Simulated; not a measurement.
# O4Sr2Cr, PBE +U with spin-orbit coupling: a self-consistent calculation at fixed positions

Program: an electronic-structure code (development build), plane waves with its own PAW datasets. The cell is a known structure type with other elements put in, at an estimated volume. It was generated, and needn't be a real material.

## Input

Lengths are in Å, energies in eV and positions fractional. Keys for the starting density, mixing and convergence are left out.

```yaml
crystal:
  lattice:
    - [0.0, 3.840847, 0.0]
    - [3.840847, 0.0, 0.0]
    - [1.920424, 1.920424, -6.298458]
  atoms:
    - { symbol: O, position: [0.0, 0.5, 0.0] }
    - { symbol: O, position: [0.5, 0.0, 0.0] }
    - { symbol: Sr, position: [0.3538, 0.3538, 0.2924] }
    - { symbol: Sr, position: [0.6462, 0.6462, 0.7076] }
    - { symbol: Cr, position: [0.0, 0.0, 0.0], spin: 3, spin_axis: [-0.75578, -0.25674, 0.6024] }
    - { symbol: O, position: [0.1625, 0.1625, 0.675] }
    - { symbol: O, position: [0.8375, 0.8375, 0.325] }
kpoints:
  mp_grid: { grid: [5, 5, 3], shift: [0.5, 0.5, 0.5] }
magnetization:
  noncollinear: true
  spin_orbit: true
scf:
  occupations: { method: gaussian, width: 0.0221 }
hamiltonian:
  pseudopotentials: { kind: paw_fr }
  xc: pbe
  hubbard:
    projectors: all-electron-ortho-atomic
    sites: [{ species: Cr, l: d, u_eff: 3.92 }]
basis:
  ecutwfc: 420
```

## Result

- Free energy: -12741.5340 eV per cell, -1820.2191 eV per atom (its zero depends on the PAW datasets)
- Energy extrapolated to zero smearing: -12741.5336 eV per cell
- Valence electrons: 58
- k-points at the start of the run: 38
- Spin: spinor wavefunctions
- Total spin moment of the cell: about (0.0, 0.0, 2.0) μB

Electrons near each atom are the smooth valence density's integral over a sphere (radii in Å: O 0.95, Sr 1.40, Cr 1.40). The spheres may overlap, only waves up to 11 Å⁻¹ are summed, and the values aren't ionic charges. The spin moments are the program's own, under a smooth weight round each atom that overlaps its neighbours', so an atom can show some of a neighbour's spin and they needn't add up to the total.

| Atom | Electrons | Spin moment (x, y, z), μB |
|---|---|---|
| O 1 | 5.73 | 0.00, 0.00, 0.10 |
| O 2 | 5.73 | 0.00, 0.00, 0.10 |
| Sr 3 | 8.13 | 0.00, 0.00, 0.00 |
| Sr 4 | 8.13 | 0.00, 0.00, 0.00 |
| Cr 5 | 14.28 | -0.04, 0.00, 2.17 |
| O 6 | 5.63 | 0.00, 0.00, 0.01 |
| O 7 | 5.63 | 0.00, 0.00, 0.01 |

Eigenvalues of the Hubbard occupation matrices (spin and orbital together):

- Cr 5 3d: 0.13 0.13 0.14 0.28 0.29 0.36 0.42 0.81 0.88 0.91

Long-wave Fourier components of the smooth valence density, as its integral over the cell times exp(-iG·r), in electrons:

| h k l | d, Å | Re | Im |
|---|---|---|---|
| 0 0 1 | 6.298 | 14.3 | 0.00 |
| 0 1 1 | 3.674 | 8.59 | 0.00 |
| 1 0 1 | 3.674 | 8.59 | 0.00 |
| 0 1 0 | 3.674 | 8.59 | 0.00 |
| 1 0 0 | 3.674 | 8.59 | 0.00 |
| 0 0 2 | 3.149 | 4.66 | 0.00 |
| 0 1 2 | 2.834 | 8.16 | 0.00 |
| 1 0 2 | 2.834 | 8.16 | 0.00 |
| 0 1 -1 | 2.834 | 8.15 | 0.00 |
| 1 0 -1 | 2.834 | 8.15 | 0.00 |
| 1 -1 0 | 2.716 | 16.9 | 0.00 |
| 1 1 1 | 2.716 | 16.9 | 0.00 |
| 1 1 2 | 2.494 | -5.27 | 0.00 |
| 1 -1 1 | 2.494 | -5.27 | 0.00 |

This state isn't known to be the ground state.
